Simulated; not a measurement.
# NaZr2F11, PBEsol: a self-consistent calculation at fixed positions

Program: an electronic-structure code (development build), plane waves with its own PAW datasets. The cell is a crystal's, with a point defect. It was generated, and needn't be a real material.

## Input

Lengths are in Å, energies in eV and positions fractional. Keys for the starting density, mixing and convergence are left out.

```yaml
crystal:
  lattice:
    - [4.488878, 3.364494, 0.028531]
    - [4.551456, -3.448746, 0.192414]
    - [3.246821, 0.137465, -6.943972]
  atoms:
    - { symbol: Na, position: [0.99788, 0.006534, 0.001549] }
    - { symbol: Zr, position: [0.503224, 0.512431, 0.75631] }
    - { symbol: Zr, position: [0.492896, 0.497117, 0.230826] }
    - { symbol: F, position: [0.498583, 0.493498, 0.512087] }
    - { symbol: F, position: [0.31328, 0.681659, 0.00217] }
    - { symbol: F, position: [0.663569, 0.33462, 0.999084] }
    - { symbol: F, position: [0.242402, 0.254019, 0.357224] }
    - { symbol: F, position: [0.758777, 0.740576, 0.643489] }
    - { symbol: F, position: [0.263354, 0.273753, 0.882349] }
    - { symbol: F, position: [0.740609, 0.723862, 0.109439] }
    - { symbol: F, position: [0.223738, 0.811915, 0.685666] }
    - { symbol: F, position: [0.200757, 0.773845, 0.304516] }
    - { symbol: F, position: [0.782714, 0.194552, 0.302791] }
    - { symbol: F, position: [0.807772, 0.226553, 0.701158] }
kpoints:
  mp_grid: { grid: [4, 4, 3], shift: [0.0, 0.0, 0.5] }
magnetization:
  spin_polarized: false
scf:
  occupations: { method: fermi_dirac, width: 0.0232 }
  lower_state_search: "off"
hamiltonian:
  pseudopotentials: { kind: paw }
  xc: pbesol
basis:
  ecutwfc: 420
```

## Result

- Free energy: -18547.3257 eV per cell, -1324.8090 eV per atom (its zero depends on the PAW datasets)
- Energy extrapolated to zero smearing: -18547.2954 eV per cell
- Valence electrons: 110
- k-points at the start of the run: 26
- Spin: not polarised

Electrons near each atom are the smooth valence density's integral over a sphere (radii in Å: Na 1.40, Zr 1.40, F 0.96). The spheres may overlap, only waves up to 11 Å⁻¹ are summed, and the values aren't ionic charges.

| Atom | Electrons |
|---|---|
| Na 1 | 8.40 |
| Zr 2 | 10.61 |
| Zr 3 | 10.44 |
| F 4 | 6.76 |
| F 5 | 6.72 |
| F 6 | 6.75 |
| F 7 | 6.57 |
| F 8 | 6.59 |
| F 9 | 6.70 |
| F 10 | 6.71 |
| F 11 | 6.57 |
| F 12 | 6.61 |
| F 13 | 6.56 |
| F 14 | 6.58 |

Long-wave Fourier components of the smooth valence density, as its integral over the cell times exp(-iG·r), in electrons:

| h k l | d, Å | Re | Im |
|---|---|---|---|
| 0 0 1 | 7.015 | 9.25 | 0.64 |
| 0 1 0 | 5.354 | -18.4 | 0.14 |
| 1 0 0 | 5.166 | -15.6 | -0.76 |
| 1 0 1 | 4.882 | 1.58 | -0.03 |
| 0 1 1 | 4.803 | 1.74 | -0.67 |
| 1 1 1 | 4.428 | 8.89 | 0.09 |
| 1 1 0 | 4.139 | 40.9 | -0.84 |
| 0 1 -1 | 3.862 | 4.49 | 0.45 |
| 1 0 -1 | 3.685 | 5.24 | 1.18 |
| 0 0 2 | 3.508 | -7.57 | -2.42 |
| 1 1 2 | 3.445 | -10.2 | -1.42 |
| 1 -1 0 | 3.403 | 22.3 | -0.30 |
| 1 0 2 | 3.389 | 25.5 | 1.30 |
| 0 1 2 | 3.289 | 26.7 | 2.46 |

This state isn't known to be the ground state.
